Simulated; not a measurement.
# PdRbO4TbBi2I, a composed functional: a self-consistent calculation at fixed positions

Program: an electronic-structure code (development build), plane waves with its own PAW datasets. The cell is a stack of two films. It was generated, and needn't be a real material.

## Input

Lengths are in Å, energies in eV and positions fractional. Keys for the starting density, mixing and convergence are left out.

```yaml
crystal:
  lattice:
    - [3.769971, 0.085793, 0.062001]
    - [-0.085793, -3.812508, 0.056254]
    - [0.229233, -0.207985, 14.025308]
  atoms:
    - { symbol: Pd, position: [0.200461, 0.183373, 0.20251], spin: 1.0 }
    - { symbol: Rb, position: [0.703348, 0.689139, 0.069208] }
    - { symbol: O, position: [0.637176, 0.358829, 0.627137] }
    - { symbol: O, position: [0.133347, 0.859226, 0.624428] }
    - { symbol: O, position: [0.64178, 0.360024, 0.81555] }
    - { symbol: O, position: [0.136397, 0.865805, 0.81567] }
    - { symbol: Tb, position: [0.641066, 0.853411, 0.720815], spin: 6.0 }
    - { symbol: Bi, position: [0.138187, 0.36199, 0.546562] }
    - { symbol: Bi, position: [0.131124, 0.350648, 0.893046] }
    - { symbol: I, position: [0.629315, 0.860136, 0.385693] }
kpoints:
  mp_grid: { grid: [5, 5, 2], shift: [0.0, 0.5, 0.0] }
magnetization:
  spin_polarized: true
scf:
  occupations: { method: gaussian, width: 0.2658 }
hamiltonian:
  pseudopotentials: { kind: paw }
  xc: { exchange: slater, correlation: lda }
basis:
  ecutwfc: 420
```

## Result

- Free energy: -53500.0632 eV per cell, -5350.0063 eV per atom (its zero depends on the PAW datasets)
- Energy extrapolated to zero smearing: -53499.8995 eV per cell
- Valence electrons: 117
- k-points at the start of the run: 26
- Spin: collinear
- Total spin moment of the cell: about 6.0 μB

Electrons near each atom are the smooth valence density's integral over a sphere (radii in Å: Pd 1.40, Rb 1.40, O 0.95, Tb 1.40, Bi 1.40, I 1.40). The spheres may overlap, only waves up to 11 Å⁻¹ are summed, and the values aren't ionic charges. The spin moments are the program's own, from other spheres that don't overlap.

| Atom | Electrons | Spin moment, μB |
|---|---|---|
| Pd 1 | 16.97 | 0.00 |
| Rb 2 | 7.51 | -0.01 |
| O 3 | 5.72 | 0.03 |
| O 4 | 5.72 | 0.03 |
| O 5 | 5.72 | 0.01 |
| O 6 | 5.71 | 0.01 |
| Tb 7 | 16.98 | 5.88 |
| Bi 8 | 12.85 | 0.00 |
| Bi 9 | 12.96 | -0.01 |
| I 10 | 15.05 | 0.00 |

Long-wave Fourier components of the smooth valence density, as its integral over the cell times exp(-iG·r), in electrons:

| h k l | d, Å | Re | Im |
|---|---|---|---|
| 0 0 1 | 14.015 | -9.03 | 19.2 |
| 0 0 2 | 7.007 | -16.8 | -3.61 |
| 0 0 3 | 4.672 | -9.05 | 1.70 |
| 0 1 0 | 3.808 | 7.63 | -2.76 |
| 1 0 0 | 3.765 | -1.18 | -2.93 |
| 0 1 1 | 3.704 | -13.0 | -13.8 |
| 1 0 1 | 3.668 | -1.78 | -6.51 |
| 0 1 -1 | 3.647 | 1.41 | -0.73 |
| 1 0 -1 | 3.606 | 15.0 | -5.72 |
| 0 0 4 | 3.504 | -12.8 | 5.08 |
| 0 1 2 | 3.390 | -22.4 | -2.00 |
| 1 0 2 | 3.365 | 3.16 | -5.57 |
| 0 1 -2 | 3.304 | -12.4 | -3.60 |
| 1 0 -2 | 3.271 | 13.5 | 0.74 |

This state isn't known to be the ground state. An open f shell has many self-consistent states, and a run often ends in a higher one.
